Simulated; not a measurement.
# Pb4Mg4Ba2, PBE: a self-consistent calculation at fixed positions

Program: an electronic-structure code (development build), plane waves with its own PAW datasets. The cell is disordered. It was generated, and needn't be a real material.

## Input

Lengths are in Å, energies in eV and positions fractional. Keys for the starting density, mixing and convergence are left out.

```yaml
crystal:
  lattice:
    - [7.28395, -2.036308, 0.177326]
    - [-0.029311, 5.819049, 5.460506]
    - [0.073772, -2.196159, 5.638749]
  atoms:
    - { symbol: Pb, position: [0.550883, 0.972137, 0.857611] }
    - { symbol: Pb, position: [0.75695, 0.468753, 0.532071] }
    - { symbol: Mg, position: [0.139113, 0.830313, 0.996503] }
    - { symbol: Mg, position: [0.746584, 0.67807, 0.014242] }
    - { symbol: Mg, position: [0.441645, 0.543872, 0.824758] }
    - { symbol: Mg, position: [0.193246, 0.311358, 0.57939] }
    - { symbol: Ba, position: [0.463112, 0.142608, 0.285268] }
    - { symbol: Ba, position: [0.985082, 0.35412, 0.075032] }
    - { symbol: Pb, position: [0.196154, 0.696113, 0.501061] }
    - { symbol: Pb, position: [0.98694, 0.965242, 0.552241] }
kpoints:
  mp_grid: { grid: [3, 3, 4], shift: [0.0, 0.5, 0.5] }
magnetization:
  spin_polarized: false
scf:
  occupations: { method: fermi_dirac }
  lower_state_search: "off"
hamiltonian:
  pseudopotentials: { kind: paw }
  xc: pbe
basis:
  ecutwfc: 420
```

## Result

- Free energy: -67219.5984 eV per cell, -6721.9598 eV per atom (its zero depends on the PAW datasets)
- Energy extrapolated to zero smearing: -67219.5113 eV per cell
- Valence electrons: 116
- k-points at the start of the run: 18
- Spin: not polarised

Electrons near each atom are the smooth valence density's integral over a sphere (radii in Å: Pb 1.40, Mg 1.40, Ba 1.40). The spheres may overlap, only waves up to 11 Å⁻¹ are summed, and the values aren't ionic charges.

| Atom | Electrons |
|---|---|
| Pb 1 | 12.05 |
| Pb 2 | 12.02 |
| Mg 3 | 8.85 |
| Mg 4 | 8.92 |
| Mg 5 | 8.87 |
| Mg 6 | 8.86 |
| Ba 7 | 7.42 |
| Ba 8 | 7.43 |
| Pb 9 | 12.13 |
| Pb 10 | 12.12 |

Long-wave Fourier components of the smooth valence density, as its integral over the cell times exp(-iG·r), in electrons:

| h k l | d, Å | Re | Im |
|---|---|---|---|
| 1 0 0 | 7.256 | 5.68 | -5.27 |
| 0 1 0 | 7.163 | -3.73 | 11.8 |
| 1 -1 0 | 5.898 | -2.63 | -9.23 |
| 0 1 1 | 5.587 | -1.47 | 9.47 |
| 0 0 1 | 5.479 | -7.82 | 16.4 |
| 1 0 1 | 4.921 | -13.5 | 2.50 |
| 1 1 0 | 4.554 | 2.15 | -1.76 |
| 1 1 1 | 4.484 | -15.4 | 0.09 |
| 1 -1 -1 | 4.372 | 8.19 | -2.63 |
| 1 0 -1 | 3.974 | -15.1 | 15.0 |
| 0 2 1 | 3.787 | -12.1 | 16.1 |
| 1 -1 1 | 3.732 | -13.2 | 10.8 |
| 0 1 -1 | 3.687 | 9.93 | 11.8 |
| 2 0 0 | 3.628 | -0.45 | -13.4 |

This state isn't known to be the ground state.
